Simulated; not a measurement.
# Ge6Ba8, PBE: a self-consistent calculation at fixed positions

Program: an electronic-structure code (development build), plane waves with its own PAW datasets. The cell is a known structure type with other elements put in, then strained and with its atoms displaced. It was generated, and needn't be a real material.

## Input

Lengths are in Å, energies in eV and positions fractional. Keys for the starting density, mixing and convergence are left out.

```yaml
crystal:
  lattice:
    - [-4.472376, 4.608514, 4.43281]
    - [4.577305, -4.461419, 4.390644]
    - [4.491511, 4.480554, -4.285715]
  atoms:
    - { symbol: Ge, position: [0.247332, 0.631144, 0.375109] }
    - { symbol: Ge, position: [0.346834, 0.223394, 0.605342] }
    - { symbol: Ge, position: [0.743847, 0.885603, 0.124014] }
    - { symbol: Ge, position: [0.144847, 0.750784, 0.894511] }
    - { symbol: Ge, position: [0.633493, 0.351344, 0.246557] }
    - { symbol: Ge, position: [0.863538, 0.122815, 0.764989] }
    - { symbol: Ba, position: [0.135969, 0.138691, 0.141247] }
    - { symbol: Ba, position: [0.857712, 0.48842, 0.998715] }
    - { symbol: Ba, position: [0.499152, 0.027213, 0.35747] }
    - { symbol: Ba, position: [0.002185, 0.855596, 0.508606] }
    - { symbol: Ba, position: [0.357852, 0.483939, 0.993965] }
    - { symbol: Ba, position: [0.64086, 0.643102, 0.651283] }
    - { symbol: Ba, position: [0.000182, 0.353175, 0.493247] }
    - { symbol: Ba, position: [0.498219, 0.974938, 0.856567] }
kpoints:
  mp_grid: { grid: [3, 3, 3], shift: [0.0, 0.0, 0.0] }
magnetization:
  spin_polarized: false
scf:
  occupations: { method: fermi_dirac }
  lower_state_search: "off"
hamiltonian:
  pseudopotentials: { kind: paw }
  xc: pbe
basis:
  ecutwfc: 420
```

## Result

- Free energy: -73363.5938 eV per cell, -5240.2567 eV per atom (its zero depends on the PAW datasets)
- Energy extrapolated to zero smearing: -73363.3717 eV per cell
- Valence electrons: 164
- k-points at the start of the run: 14
- Spin: not polarised

Electrons near each atom are the smooth valence density's integral over a sphere (radii in Å: Ge 1.40, Ba 1.40). The spheres may overlap, only waves up to 11 Å⁻¹ are summed, and the values aren't ionic charges.

| Atom | Electrons |
|---|---|
| Ge 1 | 13.01 |
| Ge 2 | 13.12 |
| Ge 3 | 13.06 |
| Ge 4 | 13.05 |
| Ge 5 | 13.09 |
| Ge 6 | 13.07 |
| Ba 7 | 7.57 |
| Ba 8 | 7.57 |
| Ba 9 | 7.61 |
| Ba 10 | 7.57 |
| Ba 11 | 7.54 |
| Ba 12 | 7.55 |
| Ba 13 | 7.58 |
| Ba 14 | 7.62 |

Long-wave Fourier components of the smooth valence density, as its integral over the cell times exp(-iG·r), in electrons:

| h k l | d, Å | Re | Im |
|---|---|---|---|
| 1 0 0 | 6.434 | 0.25 | -1.52 |
| 0 0 1 | 6.429 | 1.89 | -1.62 |
| 1 -1 0 | 6.406 | -5.41 | 1.75 |
| 0 1 0 | 6.397 | 4.88 | -2.61 |
| 1 0 -1 | 6.249 | -0.61 | 3.10 |
| 0 1 -1 | 6.226 | 3.48 | 1.54 |
| 1 -1 1 | 4.543 | -5.04 | 6.51 |
| 1 -1 -1 | 4.533 | 0.71 | 0.89 |
| 1 1 -1 | 4.409 | -0.21 | 1.84 |
| 1 0 1 | 3.751 | 9.34 | 22.2 |
| 0 1 1 | 3.741 | 6.16 | 21.4 |
| 2 -1 0 | 3.711 | -11.3 | 18.3 |
| 1 1 0 | 3.706 | 9.58 | 19.3 |
| 1 -2 0 | 3.690 | 13.8 | 20.4 |

This state isn't known to be the ground state.
